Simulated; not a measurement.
# Sr2Ag2Tl2, BLYP: a self-consistent calculation at fixed positions

Program: an electronic-structure code (development build), plane waves with its own PAW datasets. The cell is disordered. It was generated, and needn't be a real material.

## Input

Lengths are in Å, energies in eV and positions fractional. Keys for the starting density, mixing and convergence are left out.

```yaml
crystal:
  lattice:
    - [4.631337, 0.456196, -0.809553]
    - [-0.906551, 5.720488, -1.513502]
    - [0.275848, -0.478907, 7.095262]
  atoms:
    - { symbol: Sr, position: [0.778771, 0.360552, 0.519682] }
    - { symbol: Sr, position: [0.200188, 0.792306, 0.944309] }
    - { symbol: Ag, position: [0.881842, 0.288709, 0.0591] }
    - { symbol: Ag, position: [0.331971, 0.235089, 0.789661] }
    - { symbol: Tl, position: [0.767345, 0.788173, 0.260163] }
    - { symbol: Tl, position: [0.316563, 0.754754, 0.495907] }
kpoints:
  mp_grid: { grid: [4, 3, 3], shift: [0.5, 0.0, 0.5] }
magnetization:
  spin_polarized: false
scf:
  occupations: { method: cold, width: 0.1433 }
  lower_state_search: "off"
hamiltonian:
  pseudopotentials: { kind: paw }
  xc: blyp
basis:
  ecutwfc: 420
```

## Result

- Free energy: -45269.7308 eV per cell, -7544.9551 eV per atom (its zero depends on the PAW datasets)
- Energy extrapolated to zero smearing: -45269.7310 eV per cell
- Valence electrons: 84
- k-points at the start of the run: 18
- Spin: not polarised

Electrons near each atom are the smooth valence density's integral over a sphere (radii in Å: Sr 1.40, Ag 1.40, Tl 1.40). The spheres may overlap, only waves up to 11 Å⁻¹ are summed, and the values aren't ionic charges.

| Atom | Electrons |
|---|---|
| Sr 1 | 8.03 |
| Sr 2 | 8.05 |
| Ag 3 | 17.99 |
| Ag 4 | 18.05 |
| Tl 5 | 11.42 |
| Tl 6 | 11.40 |

Long-wave Fourier components of the smooth valence density, as its integral over the cell times exp(-iG·r), in electrons:

| h k l | d, Å | Re | Im |
|---|---|---|---|
| 0 0 1 | 6.659 | 8.06 | 2.78 |
| 0 1 0 | 5.656 | -2.46 | -10.5 |
| 0 1 -1 | 5.239 | -16.1 | -18.4 |
| 1 0 0 | 4.669 | 4.29 | -2.13 |
| 1 0 -1 | 4.128 | -13.8 | 13.9 |
| 0 1 1 | 3.748 | 17.9 | -15.5 |
| 1 -1 0 | 3.715 | -9.35 | -1.72 |
| 1 1 -1 | 3.599 | 4.91 | 2.81 |
| 1 0 1 | 3.576 | 36.5 | -8.13 |
| 1 1 0 | 3.496 | 2.60 | -11.1 |
| 0 1 -2 | 3.396 | 0.62 | -2.35 |
| 1 -1 1 | 3.383 | 11.9 | 7.44 |
| 0 0 2 | 3.330 | 7.05 | 0.54 |
| 1 -1 -1 | 3.121 | -12.9 | -3.49 |

This state isn't known to be the ground state.
